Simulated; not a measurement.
# CsCdBr3, revPBE: a self-consistent calculation at fixed positions

Program: an electronic-structure code (development build), plane waves with its own PAW datasets. The cell matches entry 1010122 of the Crystallography Open Database, at 1.042 times its volume per atom.

## Input

Lengths are in Å, energies in eV and positions fractional. Keys for the starting density, mixing and convergence are left out.

```yaml
crystal:
  lattice:
    - [5.404119, 0.0, 0.0]
    - [0.0, 5.404119, 0.0]
    - [0.0, 0.0, 5.404119]
  atoms:
    - { symbol: Cs, position: [0.0, 0.0, 0.0] }
    - { symbol: Cd, position: [0.5, 0.5, 0.5] }
    - { symbol: Br, position: [0.0, 0.5, 0.5] }
    - { symbol: Br, position: [0.5, 0.0, 0.5] }
    - { symbol: Br, position: [0.5, 0.5, 0.0] }
kpoints:
  mp_grid: { grid: [4, 4, 4], shift: [0.5, 0.5, 0.5] }
magnetization:
  spin_polarized: false
scf:
  occupations: { method: methfessel_paxton, width: 0.1141 }
  lower_state_search: "off"
hamiltonian:
  pseudopotentials: { kind: paw }
  xc: revpbe
basis:
  ecutwfc: 420
```

## Result

- Free energy: -22306.8351 eV per cell, -4461.3670 eV per atom (its zero depends on the PAW datasets)
- Energy extrapolated to zero smearing: -22306.8351 eV per cell
- Valence electrons: 50
- k-points at the start of the run: 4
- Spin: not polarised

Electrons near each atom are the smooth valence density's integral over a sphere (radii in Å: Cs 1.40, Cd 1.40, Br 1.40). The spheres may overlap, only waves up to 11 Å⁻¹ are summed, and the values aren't ionic charges.

| Atom | Electrons |
|---|---|
| Cs 1 | 6.70 |
| Cd 2 | 18.66 |
| Br 3 | 6.15 |
| Br 4 | 6.15 |
| Br 5 | 6.15 |

Long-wave Fourier components of the smooth valence density, as the integral over the cell of the density times exp(-iG·r), in electrons:

| h k l | d, Å | Re | Im |
|---|---|---|---|
| 0 0 1 | 5.404 | -16.5 | 0.00 |
| 0 1 0 | 5.404 | -16.5 | 0.00 |
| 1 0 0 | 5.404 | -16.5 | 0.00 |
| 0 1 1 | 3.821 | 15.6 | 0.00 |
| 0 1 -1 | 3.821 | 15.6 | 0.00 |
| 1 0 1 | 3.821 | 15.6 | 0.00 |
| 1 0 -1 | 3.821 | 15.6 | 0.00 |
| 1 1 0 | 3.821 | 15.6 | 0.00 |
| 1 -1 0 | 3.821 | 15.6 | 0.00 |
| 1 1 1 | 3.120 | -1.23 | 0.00 |
| 1 1 -1 | 3.120 | -1.23 | 0.00 |
| 1 -1 1 | 3.120 | -1.23 | 0.00 |
| 1 -1 -1 | 3.120 | -1.23 | 0.00 |
| 0 0 2 | 2.702 | 21.7 | 0.00 |

This state isn't known to be the ground state.
